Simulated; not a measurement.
# AgS2Na, PBE: a self-consistent calculation at fixed positions

Program: an electronic-structure code (development build), plane waves with its own PAW datasets. The cell is disordered. It was generated, and needn't be a real material.

## Input

Lengths are in Å, energies in eV and positions fractional. Keys for the starting density, mixing and convergence are left out.

```yaml
crystal:
  lattice:
    - [4.925699, -0.358425, -0.121843]
    - [0.146904, 3.825412, 0.001867]
    - [0.620979, 0.655055, 4.225737]
  atoms:
    - { symbol: Ag, position: [0.638781, 0.605032, 0.346327] }
    - { symbol: S, position: [0.873256, 0.992576, 0.614167] }
    - { symbol: Na, position: [0.312574, 0.871859, 0.866029] }
    - { symbol: S, position: [0.712892, 0.37344, 0.889713] }
kpoints:
  mp_grid: { grid: [4, 5, 4], shift: [0.0, 0.5, 0.5] }
magnetization:
  spin_polarized: false
scf:
  occupations: { method: fermi_dirac }
  lower_state_search: "off"
hamiltonian:
  pseudopotentials: { kind: paw }
  xc: pbe
basis:
  ecutwfc: 420
```

## Result

- Free energy: -10879.9151 eV per cell, -2719.9788 eV per atom (its zero depends on the PAW datasets)
- Energy extrapolated to zero smearing: -10879.8838 eV per cell
- Valence electrons: 40
- k-points at the start of the run: 40
- Spin: not polarised

Electrons near each atom are the smooth valence density's integral over a sphere (radii in Å: Ag 1.40, S 1.32, Na 1.40). The spheres may overlap, only waves up to 11 Å⁻¹ are summed, and the values aren't ionic charges.

| Atom | Electrons |
|---|---|
| Ag 1 | 18.31 |
| S 2 | 5.49 |
| Na 3 | 8.40 |
| S 4 | 5.58 |

Long-wave Fourier components of the smooth valence density, as its integral over the cell times exp(-iG·r), in electrons:

| h k l | d, Å | Re | Im |
|---|---|---|---|
| 1 0 0 | 4.904 | -11.3 | 12.6 |
| 0 0 1 | 4.239 | -3.65 | -1.86 |
| 0 1 0 | 3.775 | -5.31 | 11.7 |
| 1 0 1 | 3.407 | 11.0 | -3.31 |
| 0 1 1 | 3.078 | 9.28 | 9.55 |
| 1 -1 0 | 3.070 | 6.87 | -5.57 |
| 1 0 -1 | 3.039 | -8.74 | -14.7 |
| 1 1 0 | 2.919 | 6.87 | -17.8 |
| 1 1 1 | 2.657 | -3.75 | 4.30 |
| 0 1 -1 | 2.616 | 2.27 | -13.1 |
| 1 -1 -1 | 2.560 | -11.9 | 10.4 |
| 2 0 0 | 2.452 | -7.49 | -5.34 |
| 1 -1 1 | 2.419 | -11.1 | -14.4 |
| 2 0 1 | 2.237 | -13.7 | 4.55 |

This state isn't known to be the ground state.
